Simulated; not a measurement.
# Pd6Mn2, r2SCAN: a self-consistent calculation at fixed positions

Program: an electronic-structure code (development build), plane waves with its own PAW datasets. The cell is strained, with displaced atoms. It was generated, and needn't be a real material.

## Input

Lengths are in Å, energies in eV and positions fractional. Keys for the starting density, mixing and convergence are left out.

```yaml
crystal:
  lattice:
    - [-0.00642, 4.015976, -0.00918]
    - [4.001392, -0.00642, 0.012973]
    - [1.971799, 2.022955, -7.93948]
  atoms:
    - { symbol: Pd, position: [0.744037, 0.268577, 0.513841] }
    - { symbol: Pd, position: [0.242053, 0.736788, 0.496303] }
    - { symbol: Pd, position: [0.499471, 0.009394, 0.998018] }
    - { symbol: Pd, position: [0.007504, 0.48481, 0.011504] }
    - { symbol: Pd, position: [0.356871, 0.381452, 0.248886] }
    - { symbol: Pd, position: [0.597245, 0.617332, 0.756404] }
    - { symbol: Mn, position: [0.114353, 0.122337, 0.748259] }
    - { symbol: Mn, position: [0.865837, 0.874423, 0.253322] }
kpoints:
  mp_grid: { grid: [5, 5, 3], shift: [0.5, 0.0, 0.5] }
magnetization:
  spin_polarized: false
scf:
  occupations: { method: fermi_dirac }
  lower_state_search: "off"
hamiltonian:
  pseudopotentials: { kind: paw }
  xc: r2scan
basis:
  ecutwfc: 500
```

## Result

- Free energy: -49718.4149 eV per cell, -6214.8019 eV per atom (its zero depends on the PAW datasets)
- Energy extrapolated to zero smearing: -49718.1102 eV per cell
- Valence electrons: 138
- k-points at the start of the run: 38
- Spin: not polarised

Electrons near each atom are the smooth valence density's integral over a sphere (radii in Å: Pd 1.40, Mn 1.40). The spheres may overlap, only waves up to 11 Å⁻¹ are summed, and the values aren't ionic charges.

| Atom | Electrons |
|---|---|
| Pd 1 | 17.26 |
| Pd 2 | 17.25 |
| Pd 3 | 17.26 |
| Pd 4 | 17.27 |
| Pd 5 | 17.26 |
| Pd 6 | 17.26 |
| Mn 7 | 14.14 |
| Mn 8 | 14.13 |

Long-wave Fourier components of the smooth valence density, as its integral over the cell times exp(-iG·r), in electrons:

| h k l | d, Å | Re | Im |
|---|---|---|---|
| 0 0 1 | 7.941 | 0.36 | 0.05 |
| 0 0 2 | 3.971 | 3.64 | -2.27 |
| 1 0 1 | 3.898 | -4.63 | -3.40 |
| 1 0 0 | 3.889 | -2.92 | -2.52 |
| 0 1 0 | 3.886 | -6.19 | -1.99 |
| 0 1 1 | 3.874 | 1.52 | -0.83 |
| 1 0 2 | 3.207 | 3.81 | -1.67 |
| 0 1 -1 | 3.202 | 1.96 | -2.81 |
| 1 0 -1 | 3.192 | 1.98 | 2.11 |
| 0 1 2 | 3.182 | -3.61 | 0.09 |
| 1 -1 0 | 2.839 | -2.27 | 3.71 |
| 1 1 1 | 2.830 | -2.25 | 5.10 |
| 1 -1 1 | 2.680 | 0.75 | 2.16 |
| 1 1 0 | 2.667 | 1.65 | 0.88 |

This state isn't known to be the ground state.
